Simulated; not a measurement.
# Cr12Pt4, r2SCAN: a self-consistent calculation at fixed positions

Program: an electronic-structure code (development build), plane waves with its own PAW datasets. The cell is a slab in vacuum. It was generated, and needn't be a real material.

## Input

Lengths are in Å, energies in eV and positions fractional. Keys for the starting density, mixing and convergence are left out.

```yaml
crystal:
  lattice:
    - [4.686202, 0.0, 0.0]
    - [0.10517, 6.766307, 0.0]
    - [0.0, 0.0, 22.90866004]
  atoms:
    - { symbol: Cr, position: [0.265121, 0.04895, 0.3792898] }
    - { symbol: Cr, position: [0.235601, 0.605252, 0.52157844] }
    - { symbol: Cr, position: [0.506057, 0.183603, 0.48761166] }
    - { symbol: Cr, position: [0.489496, 0.714166, 0.62896128] }
    - { symbol: Cr, position: [0.708963, 0.057828, 0.37103873] }
    - { symbol: Cr, position: [0.755104, 0.593407, 0.52247056] }
    - { symbol: Cr, position: [0.505672, 0.453652, 0.41265611] }
    - { symbol: Cr, position: [0.502264, 0.960186, 0.55148185] }
    - { symbol: Cr, position: [0.012104, 0.937875, 0.49265941] }
    - { symbol: Cr, position: [0.995407, 0.483518, 0.62723022] }
    - { symbol: Cr, position: [0.978238, 0.702288, 0.40918773] }
    - { symbol: Cr, position: [0.988078, 0.202921, 0.5546453] }
    - { symbol: Pt, position: [0.973556, 0.323912, 0.44617098] }
    - { symbol: Pt, position: [0.040745, 0.830332, 0.59231971] }
    - { symbol: Pt, position: [0.508986, 0.812174, 0.44226944] }
    - { symbol: Pt, position: [0.516319, 0.303529, 0.58629462] }
kpoints:
  mp_grid: { grid: [4, 3, 1], shift: [0.5, 0.0, 0.0] }
magnetization:
  spin_polarized: false
scf:
  occupations: { method: fermi_dirac }
  lower_state_search: "off"
hamiltonian:
  pseudopotentials: { kind: paw }
  xc: r2scan
efield:
  axis: 3
  dipole_correction: true
  amplitude: -0.007
basis:
  ecutwfc: 500
```

## Result

- Free energy: -90720.5497 eV per cell, -5670.0344 eV per atom (its zero depends on the PAW datasets)
- Energy extrapolated to zero smearing: -90720.0679 eV per cell
- Valence electrons: 240
- k-points at the start of the run: 6
- Spin: not polarised

Electrons near each atom are the smooth valence density's integral over a sphere (radii in Å: Cr 1.40, Pt 1.40). The spheres may overlap, only waves up to 11 Å⁻¹ are summed, and the values aren't ionic charges.

| Atom | Electrons |
|---|---|
| Cr 1 | 13.58 |
| Cr 2 | 13.79 |
| Cr 3 | 13.90 |
| Cr 4 | 13.26 |
| Cr 5 | 13.48 |
| Cr 6 | 13.70 |
| Cr 7 | 13.30 |
| Cr 8 | 13.99 |
| Cr 9 | 13.82 |
| Cr 10 | 13.20 |
| Cr 11 | 13.33 |
| Cr 12 | 13.70 |
| Pt 13 | 17.16 |
| Pt 14 | 17.38 |
| Pt 15 | 17.40 |
| Pt 16 | 17.20 |

Long-wave Fourier components of the smooth valence density, as the integral over the cell of the density times exp(-iG·r), in electrons:

| h k l | d, Å | Re | Im |
|---|---|---|---|
| 0 0 1 | 22.909 | -208 | 3.59 |
| 0 0 2 | 11.454 | 127 | -5.37 |
| 0 0 3 | 7.636 | -35.8 | 4.84 |
| 0 1 0 | 6.766 | 6.42 | 9.65 |
| 0 1 1 | 6.489 | -13.4 | -23.8 |
| 0 1 -1 | 6.489 | 2.95 | 9.01 |
| 0 1 2 | 5.826 | 12.1 | 21.5 |
| 0 1 -2 | 5.826 | -6.95 | -17.5 |
| 0 0 4 | 5.727 | -27.8 | -3.19 |
| 0 1 3 | 5.064 | -3.25 | -2.82 |
| 0 1 -3 | 5.064 | 1.97 | 9.37 |
| 1 0 0 | 4.686 | -3.39 | 2.84 |
| 1 0 1 | 4.591 | 5.72 | 1.59 |
| 1 0 -1 | 4.591 | -1.09 | -6.60 |

This state isn't known to be the ground state. Spin polarisation was switched off, and a magnetic state may lie much lower.
